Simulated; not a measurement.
# Pt3Ti3, a composed functional: a self-consistent calculation at fixed positions

Program: an electronic-structure code (development build), plane waves with its own PAW datasets. The cell is a slab in vacuum. It was generated, and needn't be a real material.

## Input

Lengths are in Å, energies in eV and positions fractional. Keys for the starting density, mixing and convergence are left out.

```yaml
crystal:
  lattice:
    - [3.004767, 0.0, 0.0]
    - [-0.158626, -4.682461, 0.0]
    - [0.0, 0.0, 19.570592]
  atoms:
    - { symbol: Pt, position: [0.008598, 0.791265, 0.059718] }
    - { symbol: Pt, position: [0.02178, 0.387162, 0.176882] }
    - { symbol: Pt, position: [0.017897, 0.986397, 0.300802] }
    - { symbol: Ti, position: [0.5003, 0.294737, 0.057632] }
    - { symbol: Ti, position: [0.509136, 0.891087, 0.180793] }
    - { symbol: Ti, position: [0.513173, 0.480823, 0.300075] }
kpoints:
  mp_grid: { grid: [6, 4, 1], shift: [0.0, 0.5, 0.0] }
magnetization:
  spin_polarized: false
scf:
  occupations: { method: fermi_dirac }
  lower_state_search: "off"
hamiltonian:
  pseudopotentials: { kind: paw }
  xc: { exchange: { rpbe: 0.56, pbe: 0.44 }, correlation: lyp }
basis:
  ecutwfc: 420
```

## Result

- Free energy: -45061.0954 eV per cell, -7510.1826 eV per atom (its zero depends on the PAW datasets)
- Energy extrapolated to zero smearing: -45060.9219 eV per cell
- Valence electrons: 90
- k-points at the start of the run: 12
- Spin: not polarised

Electrons near each atom are the smooth valence density's integral over a sphere (radii in Å: Pt 1.40, Ti 1.40). The spheres may overlap, only waves up to 11 Å⁻¹ are summed, and the values aren't ionic charges.

| Atom | Electrons |
|---|---|
| Pt 1 | 16.93 |
| Pt 2 | 17.05 |
| Pt 3 | 16.93 |
| Ti 4 | 10.75 |
| Ti 5 | 10.86 |
| Ti 6 | 10.74 |

Long-wave Fourier components of the smooth valence density, as its integral over the cell times exp(-iG·r), in electrons:

| h k l | d, Å | Re | Im |
|---|---|---|---|
| 0 0 1 | 19.571 | 31.2 | -65.4 |
| 0 0 2 | 9.785 | -19.6 | -24.5 |
| 0 0 3 | 6.524 | 7.46 | -2.53 |
| 0 0 4 | 4.893 | 3.93 | -23.8 |
| 0 1 0 | 4.683 | 2.63 | 1.70 |
| 0 1 1 | 4.554 | -3.42 | 0.83 |
| 0 1 -1 | 4.554 | -1.39 | 4.90 |
| 0 1 2 | 4.224 | -0.75 | 10.3 |
| 0 1 -2 | 4.224 | -1.58 | -0.21 |
| 0 0 5 | 3.914 | -11.1 | -7.12 |
| 0 1 3 | 3.804 | 11.7 | 6.24 |
| 0 1 -3 | 3.804 | 3.30 | 3.59 |
| 0 1 4 | 3.383 | 8.87 | -6.31 |
| 0 1 -4 | 3.383 | -4.33 | 8.74 |

This state isn't known to be the ground state.
